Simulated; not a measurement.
# O6Ge2Cu2, PBEsol: a self-consistent calculation at fixed positions

Program: an electronic-structure code (development build), plane waves with its own PAW datasets. The cell matches entry 1520897 of the Crystallography Open Database, at 0.998 times its volume per atom.

## Input

Lengths are in Å, energies in eV and positions fractional. Keys for the starting density, mixing and convergence are left out.

```yaml
crystal:
  lattice:
    - [4.78138534, 0.0, 0.0]
    - [0.0, 8.42356513, 0.0]
    - [0.0, 0.0, 2.93181281]
  atoms:
    - { symbol: O, position: [0.2836, 0.083, 0.5] }
    - { symbol: O, position: [0.7164, 0.917, 0.5] }
    - { symbol: O, position: [0.2836, 0.417, 0.5] }
    - { symbol: O, position: [0.7164, 0.583, 0.5] }
    - { symbol: Ge, position: [0.0744, 0.25, 0.5] }
    - { symbol: Ge, position: [0.9256, 0.75, 0.5] }
    - { symbol: O, position: [0.864, 0.25, 0.0] }
    - { symbol: O, position: [0.136, 0.75, 0.0] }
    - { symbol: Cu, position: [0.5, 0.0, 0.0] }
    - { symbol: Cu, position: [0.5, 0.5, 0.0] }
kpoints:
  mp_grid: { grid: [4, 2, 6], shift: [0.0, 0.0, 0.5] }
magnetization:
  spin_polarized: false
scf:
  occupations: { method: cold, width: 0.0428 }
  lower_state_search: "off"
hamiltonian:
  pseudopotentials: { kind: paw }
  xc: pbesol
basis:
  ecutwfc: 420
```

## Result

- Free energy: -25045.9971 eV per cell, -2504.5997 eV per atom (its zero depends on the PAW datasets)
- Energy extrapolated to zero smearing: -25045.9974 eV per cell
- Valence electrons: 102
- k-points at the start of the run: 18
- Spin: not polarised

Electrons near each atom are the smooth valence density's integral over a sphere (radii in Å: O 0.95, Ge 1.40, Cu 1.40). The spheres may overlap, only waves up to 11 Å⁻¹ are summed, and the values aren't ionic charges.

| Atom | Electrons |
|---|---|
| O 1 | 5.76 |
| O 2 | 5.76 |
| O 3 | 5.76 |
| O 4 | 5.76 |
| Ge 5 | 15.06 |
| Ge 6 | 15.06 |
| O 7 | 5.74 |
| O 8 | 5.74 |
| Cu 9 | 19.12 |
| Cu 10 | 19.12 |

Long-wave Fourier components of the smooth valence density, as its integral over the cell times exp(-iG·r), in electrons:

| h k l | d, Å | Re | Im |
|---|---|---|---|
| 1 0 0 | 4.781 | -10.4 | 0.00 |
| 0 2 0 | 4.212 | 10.6 | 0.00 |
| 1 1 0 | 4.158 | -12.2 | 0.00 |
| 1 -1 0 | 4.158 | 12.2 | 0.00 |
| 1 2 0 | 3.160 | -54.7 | 0.00 |
| 1 -2 0 | 3.160 | -54.7 | 0.00 |
| 0 0 1 | 2.932 | 1.12 | 0.00 |
| 1 0 1 | 2.499 | -33.3 | 0.00 |
| 1 0 -1 | 2.499 | -33.3 | 0.00 |
| 1 3 0 | 2.421 | -12.7 | 0.00 |
| 1 -3 0 | 2.421 | 12.7 | 0.00 |
| 0 2 1 | 2.406 | 27.5 | 0.00 |
| 0 2 -1 | 2.406 | 27.5 | 0.00 |
| 1 1 1 | 2.396 | 20.6 | 0.00 |

This state isn't known to be the ground state.
